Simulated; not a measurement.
# Si2S2Hf2SmNi2C2, r2SCAN: a self-consistent calculation at fixed positions

Program: an electronic-structure code (development build), plane waves with its own PAW datasets. The cell is a stack of two films. It was generated, and needn't be a real material.

## Input

Lengths are in Å, energies in eV and positions fractional. Keys for the starting density, mixing and convergence are left out.

```yaml
crystal:
  lattice:
    - [3.531692, 0.058272, 0.016024]
    - [0.058272, 3.655559, -0.056021]
    - [0.058628, -0.204966, 13.029532]
  atoms:
    - { symbol: Si, position: [0.628723, 0.294524, 0.292439] }
    - { symbol: Si, position: [0.080782, 0.893094, 0.292217] }
    - { symbol: S, position: [0.622383, 0.911809, 0.065579] }
    - { symbol: S, position: [0.094955, 0.41094, 0.511838] }
    - { symbol: Hf, position: [0.718532, 0.857035, 0.447527] }
    - { symbol: Hf, position: [0.173974, 0.330305, 0.109644] }
    - { symbol: Sm, position: [0.236929, 0.742274, 0.72419] }
    - { symbol: Ni, position: [0.187096, 0.260388, 0.907245] }
    - { symbol: Ni, position: [0.713179, 0.658642, 0.911671] }
    - { symbol: C, position: [0.772012, 0.289944, 0.835496] }
    - { symbol: C, position: [0.761241, 0.177028, 0.631972] }
kpoints:
  mp_grid: { grid: [5, 5, 2], shift: [0.0, 0.5, 0.0] }
magnetization:
  spin_polarized: false
scf:
  occupations: { method: gaussian, width: 0.0387 }
  lower_state_search: standard
hamiltonian:
  pseudopotentials: { kind: paw }
  xc: r2scan
basis:
  ecutwfc: 500
```

## Result

- Free energy: -55002.2731 eV per cell, -5000.2066 eV per atom (its zero depends on the PAW datasets)
- Energy extrapolated to zero smearing: -55002.2701 eV per cell
- Valence electrons: 132
- k-points at the start of the run: 26
- Spin: not polarised

Electrons near each atom are the smooth valence density's integral over a sphere (radii in Å: Si 1.40, S 1.32, Hf 1.40, Sm 1.40, Ni 1.38, C 1.06). The spheres may overlap, only waves up to 11 Å⁻¹ are summed, and the values aren't ionic charges.

| Atom | Electrons |
|---|---|
| Si 1 | 3.72 |
| Si 2 | 3.82 |
| S 3 | 5.79 |
| S 4 | 5.62 |
| Hf 5 | 24.30 |
| Hf 6 | 24.13 |
| Sm 7 | 13.67 |
| Ni 8 | 18.30 |
| Ni 9 | 18.55 |
| C 10 | 4.07 |
| C 11 | 3.41 |

Long-wave Fourier components of the smooth valence density, as its integral over the cell times exp(-iG·r), in electrons:

| h k l | d, Å | Re | Im |
|---|---|---|---|
| 0 0 1 | 13.024 | 19.8 | 7.03 |
| 0 0 2 | 6.512 | 25.2 | 15.9 |
| 0 0 3 | 4.341 | -20.3 | -13.0 |
| 0 1 0 | 3.653 | -5.30 | 0.22 |
| 0 1 -1 | 3.546 | -12.2 | -21.6 |
| 1 0 0 | 3.530 | 9.46 | -1.11 |
| 0 1 1 | 3.489 | -31.4 | -31.6 |
| 1 0 1 | 3.416 | 9.14 | -25.7 |
| 1 0 -1 | 3.399 | 5.08 | -23.9 |
| 0 0 4 | 3.256 | -23.4 | 30.2 |
| 0 1 -2 | 3.229 | 20.9 | -4.69 |
| 0 1 2 | 3.144 | -15.1 | 5.55 |
| 1 0 2 | 3.116 | -28.7 | 11.6 |
| 1 0 -2 | 3.091 | 27.3 | 25.0 |

This state isn't known to be the ground state.
